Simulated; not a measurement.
# Ta2O7SrLi2, PBE: a self-consistent calculation at fixed positions

Program: an electronic-structure code (development build), plane waves with its own PAW datasets. The cell matches entry 7221013 of the Crystallography Open Database, at 1.009 times its volume per atom.

## Input

Lengths are in Å, energies in eV and positions fractional. Keys for the starting density, mixing and convergence are left out.

```yaml
crystal:
  lattice:
    - [0.0, 3.961943, 0.0]
    - [3.961943, 0.0, 0.0]
    - [1.980972, 1.980972, -9.127746]
  atoms:
    - { symbol: Ta, position: [0.38532, 0.38532, 0.22936] }
    - { symbol: Ta, position: [0.61468, 0.61468, 0.77064] }
    - { symbol: O, position: [0.2817, 0.2817, 0.4366] }
    - { symbol: O, position: [0.7183, 0.7183, 0.5634] }
    - { symbol: O, position: [0.6014, 0.1014, 0.7972] }
    - { symbol: O, position: [0.1014, 0.6014, 0.7972] }
    - { symbol: O, position: [0.3986, 0.8986, 0.2028] }
    - { symbol: O, position: [0.8986, 0.3986, 0.2028] }
    - { symbol: Sr, position: [0.0, 0.0, 0.0] }
    - { symbol: O, position: [0.5, 0.5, 0.0] }
    - { symbol: Li, position: [0.75, 0.25, 0.5] }
    - { symbol: Li, position: [0.25, 0.75, 0.5] }
kpoints:
  mp_grid: { grid: [5, 5, 2], shift: [0.0, 0.0, 0.0] }
magnetization:
  spin_polarized: false
scf:
  occupations: { method: fermi_dirac }
  lower_state_search: "off"
hamiltonian:
  pseudopotentials: { kind: paw }
  xc: pbe
basis:
  ecutwfc: 420
```

## Result

- Free energy: -27806.4317 eV per cell, -2317.2026 eV per atom (its zero depends on the PAW datasets)
- Energy extrapolated to zero smearing: -27806.4317 eV per cell
- Valence electrons: 84
- k-points at the start of the run: 18
- Spin: not polarised

Electrons near each atom are the smooth valence density's integral over a sphere (radii in Å: Ta 1.40, O 0.95, Sr 1.40, Li 1.40). The spheres may overlap, only waves up to 11 Å⁻¹ are summed, and the values aren't ionic charges.

| Atom | Electrons |
|---|---|
| Ta 1 | 11.91 |
| Ta 2 | 11.91 |
| O 3 | 5.76 |
| O 4 | 5.76 |
| O 5 | 5.79 |
| O 6 | 5.79 |
| O 7 | 5.79 |
| O 8 | 5.79 |
| Sr 9 | 8.06 |
| O 10 | 5.76 |
| Li 11 | 3.19 |
| Li 12 | 3.19 |

Long-wave Fourier components of the smooth valence density, as its integral over the cell times exp(-iG·r), in electrons:

| h k l | d, Å | Re | Im |
|---|---|---|---|
| 0 0 1 | 9.128 | 8.38 | 0.00 |
| 0 0 2 | 4.564 | -11.1 | 0.00 |
| 0 1 0 | 3.872 | -13.4 | 0.00 |
| 0 1 1 | 3.872 | -13.4 | 0.00 |
| 1 0 0 | 3.872 | -13.4 | 0.00 |
| 1 0 1 | 3.872 | -13.4 | 0.00 |
| 0 1 -1 | 3.320 | 13.7 | 0.00 |
| 1 0 -1 | 3.320 | 13.7 | 0.00 |
| 0 1 2 | 3.320 | 13.7 | 0.00 |
| 1 0 2 | 3.320 | 13.7 | 0.00 |
| 0 0 3 | 3.043 | -16.9 | 0.00 |
| 1 1 1 | 2.801 | 8.28 | 0.00 |
| 1 -1 0 | 2.801 | 8.28 | 0.00 |
| 0 1 3 | 2.685 | 2.77 | 0.00 |

This state isn't known to be the ground state.
